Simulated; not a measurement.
# Ru4Lu4, r2SCAN: a self-consistent calculation at fixed positions

Program: an electronic-structure code (development build), plane waves with its own PAW datasets. The cell is strained, with displaced atoms. It was generated, and needn't be a real material.

## Input

Lengths are in Å, energies in eV and positions fractional. Keys for the starting density, mixing and convergence are left out.

```yaml
crystal:
  lattice:
    - [3.262951, 3.388149, -3.339653]
    - [-3.158066, 3.163599, 3.219986]
    - [3.26981, -0.007391, 3.339121]
  atoms:
    - { symbol: Ru, position: [0.272646, 0.271065, 0.459871] }
    - { symbol: Ru, position: [0.746225, 0.744963, 0.523205] }
    - { symbol: Ru, position: [0.510237, 0.012876, 0.987931] }
    - { symbol: Ru, position: [0.997733, 0.467852, 0.989942] }
    - { symbol: Lu, position: [0.983722, 0.999723, 0.966337] }
    - { symbol: Lu, position: [0.502016, 0.490563, 2.6e-05] }
    - { symbol: Lu, position: [0.730233, 0.22451, 0.492634] }
    - { symbol: Lu, position: [0.237598, 0.73259, 0.498348] }
kpoints:
  mp_grid: { grid: [4, 4, 4], shift: [0.5, 0.5, 0.5] }
magnetization:
  spin_polarized: false
scf:
  occupations: { method: fermi_dirac, width: 0.0523 }
  lower_state_search: "off"
hamiltonian:
  pseudopotentials: { kind: paw }
  xc: r2scan
basis:
  ecutwfc: 500
```

## Result

- Free energy: -82540.4137 eV per cell, -10317.5517 eV per atom (its zero depends on the PAW datasets)
- Energy extrapolated to zero smearing: -82540.3881 eV per cell
- Valence electrons: 164
- k-points at the start of the run: 32
- Spin: not polarised

Electrons near each atom are the smooth valence density's integral over a sphere (radii in Å: Ru 1.40, Lu 1.40). The spheres may overlap, only waves up to 11 Å⁻¹ are summed, and the values aren't ionic charges.

| Atom | Electrons |
|---|---|
| Ru 1 | 15.32 |
| Ru 2 | 15.32 |
| Ru 3 | 15.32 |
| Ru 4 | 15.29 |
| Lu 5 | 23.27 |
| Lu 6 | 23.30 |
| Lu 7 | 23.30 |
| Lu 8 | 23.18 |

Long-wave Fourier components of the smooth valence density, as the integral over the cell of the density times exp(-iG·r), in electrons:

| h k l | d, Å | Re | Im |
|---|---|---|---|
| 1 0 0 | 5.454 | -3.38 | 3.64 |
| 0 1 0 | 5.209 | -0.85 | -4.81 |
| 0 0 1 | 4.672 | 0.06 | 3.68 |
| 1 -1 0 | 4.585 | 0.09 | 3.97 |
| 1 0 -1 | 3.574 | 6.41 | -1.52 |
| 1 0 1 | 3.523 | -2.00 | 6.98 |
| 0 1 1 | 3.496 | -4.21 | -0.36 |
| 0 1 -1 | 3.461 | 5.37 | -8.88 |
| 1 -1 -1 | 3.307 | 31.1 | -1.03 |
| 1 1 0 | 3.273 | 30.1 | 12.8 |
| 1 -1 1 | 3.239 | 30.0 | 3.47 |
| 2 -1 0 | 2.822 | -1.02 | 6.04 |
| 2 0 0 | 2.727 | 0.65 | -2.44 |
| 1 -2 0 | 2.719 | -2.87 | -0.44 |

This state isn't known to be the ground state.
